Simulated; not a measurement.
# Sn8Lu8Ag8, r2SCAN: a self-consistent calculation at fixed positions

Program: an electronic-structure code (development build), plane waves with its own PAW datasets. The cell is strained, with displaced atoms. It was generated, and needn't be a real material.

## Input

Lengths are in Å, energies in eV and positions fractional. Keys for the starting density, mixing and convergence are left out.

```yaml
crystal:
  lattice:
    - [4.546099, 0.013011, -7.082822]
    - [-4.53065, 7.843291, -0.004542]
    - [4.531821, -0.003416, 7.073671]
  atoms:
    - { symbol: Sn, position: [0.01628, 0.30883, 0.299232] }
    - { symbol: Sn, position: [0.040695, 0.834702, 0.330742] }
    - { symbol: Sn, position: [0.529263, 0.339834, 0.797704] }
    - { symbol: Sn, position: [0.508226, 0.831448, 0.781537] }
    - { symbol: Sn, position: [0.43641, 0.158529, 0.21007] }
    - { symbol: Sn, position: [0.453484, 0.666518, 0.216385] }
    - { symbol: Sn, position: [0.941396, 0.154488, 0.723419] }
    - { symbol: Sn, position: [0.937986, 0.660603, 0.722815] }
    - { symbol: Lu, position: [0.991752, 0.002073, 0.982276] }
    - { symbol: Lu, position: [0.000291, 0.500054, 0.021596] }
    - { symbol: Lu, position: [0.506246, 0.997185, 0.491236] }
    - { symbol: Lu, position: [0.507606, 0.510985, 0.502481] }
    - { symbol: Lu, position: [0.258931, 0.013521, 0.776319] }
    - { symbol: Lu, position: [0.260932, 0.501709, 0.749069] }
    - { symbol: Lu, position: [0.740442, 0.004568, 0.251219] }
    - { symbol: Lu, position: [0.734504, 0.500987, 0.267077] }
    - { symbol: Ag, position: [0.307112, 0.315337, 0.992027] }
    - { symbol: Ag, position: [0.311692, 0.821747, 0.029167] }
    - { symbol: Ag, position: [0.823572, 0.326948, 0.519348] }
    - { symbol: Ag, position: [0.828549, 0.824664, 0.519449] }
    - { symbol: Ag, position: [0.235512, 0.172345, 0.43379] }
    - { symbol: Ag, position: [0.223049, 0.644605, 0.429488] }
    - { symbol: Ag, position: [0.735174, 0.147488, 0.932699] }
    - { symbol: Ag, position: [0.751024, 0.666696, 0.930602] }
kpoints:
  mp_grid: { grid: [3, 3, 3], shift: [0.5, 0.0, 0.0] }
magnetization:
  spin_polarized: false
scf:
  occupations: { method: gaussian, width: 0.2553 }
  lower_state_search: "off"
hamiltonian:
  pseudopotentials: { kind: paw }
  xc: r2scan
basis:
  ecutwfc: 500
```

## Result

- Free energy: -227100.6227 eV per cell, -9462.5259 eV per atom (its zero depends on the PAW datasets)
- Energy extrapolated to zero smearing: -227100.5467 eV per cell
- Valence electrons: 464
- k-points at the start of the run: 14
- Spin: not polarised

Electrons near each atom are the smooth valence density's integral over a sphere (radii in Å: Sn 1.40, Lu 1.40, Ag 1.40). The spheres may overlap, only waves up to 11 Å⁻¹ are summed, and the values aren't ionic charges.

| Atom | Electrons |
|---|---|
| Sn 1 | 12.60 |
| Sn 2 | 12.47 |
| Sn 3 | 12.51 |
| Sn 4 | 12.58 |
| Sn 5 | 12.56 |
| Sn 6 | 12.58 |
| Sn 7 | 12.61 |
| Sn 8 | 12.57 |
| Lu 9 | 22.93 |
| Lu 10 | 22.84 |
| Lu 11 | 22.86 |
| Lu 12 | 22.90 |
| Lu 13 | 22.95 |
| Lu 14 | 22.86 |
| Lu 15 | 22.88 |
| Lu 16 | 22.90 |
| Ag 17 | 18.42 |
| Ag 18 | 18.37 |
| Ag 19 | 18.33 |
| Ag 20 | 18.42 |
| Ag 21 | 18.36 |
| Ag 22 | 18.39 |
| Ag 23 | 18.39 |
| Ag 24 | 18.31 |

Long-wave Fourier components of the smooth valence density, as the integral over the cell of the density times exp(-iG·r), in electrons:

| h k l | d, Å | Re | Im |
|---|---|---|---|
| 0 1 0 | 7.848 | 1.83 | -1.15 |
| 1 0 -1 | 7.078 | 0.27 | -8.51 |
| 1 0 0 | 6.884 | -0.63 | 1.11 |
| 1 -1 0 | 6.868 | 3.89 | 3.45 |
| 0 0 1 | 6.867 | -1.56 | 1.97 |
| 0 1 -1 | 6.864 | 6.98 | -5.64 |
| 1 1 -1 | 5.262 | 2.49 | -1.64 |
| 1 -1 -1 | 5.250 | -2.46 | -13.5 |
| 1 -1 1 | 4.539 | 0.49 | 9.73 |
| 1 1 0 | 4.324 | -1.91 | -0.10 |
| 0 1 1 | 4.317 | 9.45 | -1.26 |
| 0 2 -1 | 4.315 | 1.71 | -4.98 |
| 1 -2 0 | 4.312 | -8.47 | 7.43 |
| 2 0 -1 | 4.052 | 10.2 | 10.4 |

This state isn't known to be the ground state.
